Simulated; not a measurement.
# Ba, a composed functional: a self-consistent calculation at fixed positions

Program: an electronic-structure code (development build), plane waves with its own PAW datasets. The system is an isolated atom, molecule or cluster in a periodic box.

## Input

Lengths are in Å, energies in eV and positions fractional. Keys for the starting density, mixing and convergence are left out.

```yaml
crystal:
  lattice:
    - [9.668053, 0.0, 0.0]
    - [0.0, 9.668053, 0.0]
    - [0.0, 0.0, 9.668053]
  atoms:
    - { symbol: Ba, position: [0.5, 0.5, 0.5], spin: 1.0 }
kpoints:
  mp_grid: { grid: [1, 1, 1], shift: [0.0, 0.0, 0.0] }
magnetization:
  spin_polarized: true
scf:
  occupations: { method: fermi_dirac }
hamiltonian:
  pseudopotentials: { kind: paw }
  xc: { exchange: rpbe, correlation: pbe }
basis:
  ecutwfc: 420
total_charge: 1
```

## Result

- Free energy: -5955.0599 eV per cell, -5955.0599 eV per atom (its zero depends on the PAW datasets)
- Energy extrapolated to zero smearing: -5955.0007 eV per cell
- Valence electrons: 9
- k-points at the start of the run: 1 (the crystal's symmetry wasn't imposed)
- Spin: collinear
- Total spin moment of the cell: about 0.6 μB

Electrons near each atom are the smooth valence density's integral over a sphere (radii in Å: Ba 1.40). The spheres may overlap, only waves up to 11 Å⁻¹ are summed, and the values aren't ionic charges. The spin moments are the program's own, from other spheres that don't overlap.

| Atom | Electrons | Spin moment, μB |
|---|---|---|
| Ba 1 | 7.20 | 0.55 |

Long-wave Fourier components of the smooth valence density, as its integral over the cell times exp(-iG·r), in electrons:

| h k l | d, Å | Re | Im |
|---|---|---|---|
| 0 0 1 | 9.668 | -8.03 | 0.00 |
| 0 1 0 | 9.668 | -8.07 | 0.00 |
| 1 0 0 | 9.668 | -8.06 | 0.00 |
| 0 1 1 | 6.836 | 7.19 | 0.00 |
| 0 1 -1 | 6.836 | 7.34 | 0.00 |
| 1 0 1 | 6.836 | 7.17 | 0.00 |
| 1 0 -1 | 6.836 | 7.34 | 0.00 |
| 1 1 0 | 6.836 | 7.23 | 0.00 |
| 1 -1 0 | 6.836 | 7.34 | 0.00 |
| 1 1 1 | 5.582 | -6.43 | 0.00 |
| 1 1 -1 | 5.582 | -6.68 | 0.00 |
| 1 -1 1 | 5.582 | -6.64 | 0.00 |
| 1 -1 -1 | 5.582 | -6.65 | 0.00 |
| 0 0 2 | 4.834 | 5.98 | 0.00 |

This state isn't known to be the ground state.
